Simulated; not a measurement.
# ScO2, PBE: a self-consistent calculation at fixed positions

Program: an electronic-structure code (development build), plane waves with its own PAW datasets. The system is an isolated atom, molecule or cluster in a periodic box.

## Input

Lengths are in Å, energies in eV and positions fractional. Keys for the starting density, mixing and convergence are left out.

```yaml
crystal:
  lattice:
    - [13.171345, 0.0, 0.0]
    - [0.0, 13.171345, 0.0]
    - [0.0, 0.0, 13.171345]
  atoms:
    - { symbol: Sc, position: [0.5, 0.5, 0.5] }
    - { symbol: O, position: [0.63246779, 0.5, 0.591896949] }
    - { symbol: O, position: [0.36753221, 0.5, 0.591896949] }
kpoints:
  mp_grid: { grid: [1, 1, 1], shift: [0.0, 0.0, 0.0] }
magnetization:
  spin_polarized: false
scf:
  occupations: { method: fermi_dirac }
  lower_state_search: "off"
hamiltonian:
  pseudopotentials: { kind: paw }
  xc: pbe
total_charge: 1
basis:
  ecutwfc: 420
```

## Result

- Free energy: -3257.8813 eV per cell, -1085.9604 eV per atom (its zero depends on the PAW datasets)
- Energy extrapolated to zero smearing: -3257.6971 eV per cell
- Valence electrons: 22
- k-points at the start of the run: 1
- Spin: not polarised

Electrons near each atom are the smooth valence density's integral over a sphere (radii in Å: Sc 1.40, O 0.95). The spheres may overlap, only waves up to 11 Å⁻¹ are summed, and the values aren't ionic charges.

| Atom | Electrons |
|---|---|
| Sc 1 | 9.30 |
| O 2 | 5.23 |
| O 3 | 5.23 |

Long-wave Fourier components of the smooth valence density, as its integral over the cell times exp(-iG·r), in electrons:

| h k l | d, Å | Re | Im |
|---|---|---|---|
| 0 0 1 | 13.171 | -19.6 | 6.81 |
| 0 1 0 | 13.171 | -21.6 | 0.00 |
| 1 0 0 | 13.171 | -17.5 | 0.00 |
| 0 1 1 | 9.313 | 19.2 | -6.66 |
| 0 1 -1 | 9.313 | 19.2 | 6.66 |
| 1 0 1 | 9.313 | 15.8 | -4.54 |
| 1 0 -1 | 9.313 | 15.8 | 4.54 |
| 1 1 0 | 9.313 | 17.2 | 0.00 |
| 1 -1 0 | 9.313 | 17.2 | 0.00 |
| 1 1 1 | 7.604 | -15.5 | 4.44 |
| 1 1 -1 | 7.604 | -15.5 | -4.44 |
| 1 -1 1 | 7.604 | -15.5 | 4.44 |
| 1 -1 -1 | 7.604 | -15.5 | -4.44 |
| 0 0 2 | 6.586 | 13.4 | -10.8 |

This state isn't known to be the ground state.
